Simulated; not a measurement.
# Si2Ge10B4, r2SCAN: a self-consistent calculation at fixed positions

Program: an electronic-structure code (development build), plane waves with its own PAW datasets. The cell is a known structure type with other elements put in, then strained and with its atoms displaced. It was generated, and needn't be a real material.

## Input

Lengths are in Å, energies in eV and positions fractional. Keys for the starting density, mixing and convergence are left out.

```yaml
crystal:
  lattice:
    - [0.116899, 6.131586, -0.143122]
    - [6.231973, 0.116899, 0.113363]
    - [3.070443, 3.255535, -5.881736]
  atoms:
    - { symbol: Si, position: [0.225211, 0.227363, 0.557283] }
    - { symbol: Si, position: [0.712166, 0.743534, 0.489759] }
    - { symbol: Ge, position: [0.835473, 0.312513, 0.699072] }
    - { symbol: Ge, position: [0.24125, 0.512264, 0.727799] }
    - { symbol: Ge, position: [0.443776, 0.945345, 0.726792] }
    - { symbol: Ge, position: [0.009957, 0.815826, 0.720041] }
    - { symbol: Ge, position: [0.677105, 0.519619, 0.262685] }
    - { symbol: Ge, position: [0.246345, 0.722308, 0.244814] }
    - { symbol: Ge, position: [0.024743, 0.167116, 0.294288] }
    - { symbol: Ge, position: [0.535033, 0.03414, 0.284901] }
    - { symbol: Ge, position: [0.937854, 0.985786, 0.001888] }
    - { symbol: Ge, position: [0.501951, 0.509199, 0.03686] }
    - { symbol: B, position: [0.876176, 0.387318, 0.005935] }
    - { symbol: B, position: [0.342163, 0.13574, 0.001045] }
    - { symbol: B, position: [0.107747, 0.672671, 0.983371] }
    - { symbol: B, position: [0.668595, 0.851563, 0.035103] }
kpoints:
  mp_grid: { grid: [4, 3, 3], shift: [0.5, 0.0, 0.5] }
magnetization:
  spin_polarized: false
scf:
  occupations: { method: fermi_dirac }
  lower_state_search: "off"
hamiltonian:
  pseudopotentials: { kind: paw }
  xc: r2scan
basis:
  ecutwfc: 500
```

## Result

- Free energy: -44913.6911 eV per cell, -2807.1057 eV per atom (its zero depends on the PAW datasets)
- Energy extrapolated to zero smearing: -44913.5984 eV per cell
- Valence electrons: 160
- k-points at the start of the run: 18
- Spin: not polarised

Electrons near each atom are the smooth valence density's integral over a sphere (radii in Å: Si 1.40, Ge 1.40, B 1.15). The spheres may overlap, only waves up to 11 Å⁻¹ are summed, and the values aren't ionic charges.

| Atom | Electrons |
|---|---|
| Si 1 | 3.71 |
| Si 2 | 3.39 |
| Ge 3 | 12.98 |
| Ge 4 | 13.29 |
| Ge 5 | 13.08 |
| Ge 6 | 13.35 |
| Ge 7 | 13.38 |
| Ge 8 | 13.03 |
| Ge 9 | 12.86 |
| Ge 10 | 13.11 |
| Ge 11 | 13.80 |
| Ge 12 | 13.11 |
| B 13 | 2.77 |
| B 14 | 2.43 |
| B 15 | 2.87 |
| B 16 | 3.29 |

Long-wave Fourier components of the smooth valence density, as its integral over the cell times exp(-iG·r), in electrons:

| h k l | d, Å | Re | Im |
|---|---|---|---|
| 0 0 1 | 5.859 | 12.2 | -2.81 |
| 0 1 0 | 5.585 | 3.67 | 7.89 |
| 1 0 1 | 5.534 | 6.27 | 18.4 |
| 0 1 1 | 5.415 | -5.72 | 5.55 |
| 1 0 0 | 5.326 | 2.61 | -2.11 |
| 1 1 1 | 4.453 | 1.23 | 0.57 |
| 1 -1 0 | 4.283 | -5.42 | 6.56 |
| 1 1 2 | 3.558 | 6.34 | 1.10 |
| 1 -1 1 | 3.558 | 18.6 | -11.1 |
| 1 1 0 | 3.533 | 24.9 | -5.30 |
| 0 1 -1 | 3.366 | 0.74 | 6.59 |
| 1 -1 -1 | 3.365 | 19.7 | 12.5 |
| 1 0 2 | 3.365 | -0.55 | 12.5 |
| 0 1 2 | 3.255 | 3.95 | 5.07 |

This state isn't known to be the ground state.
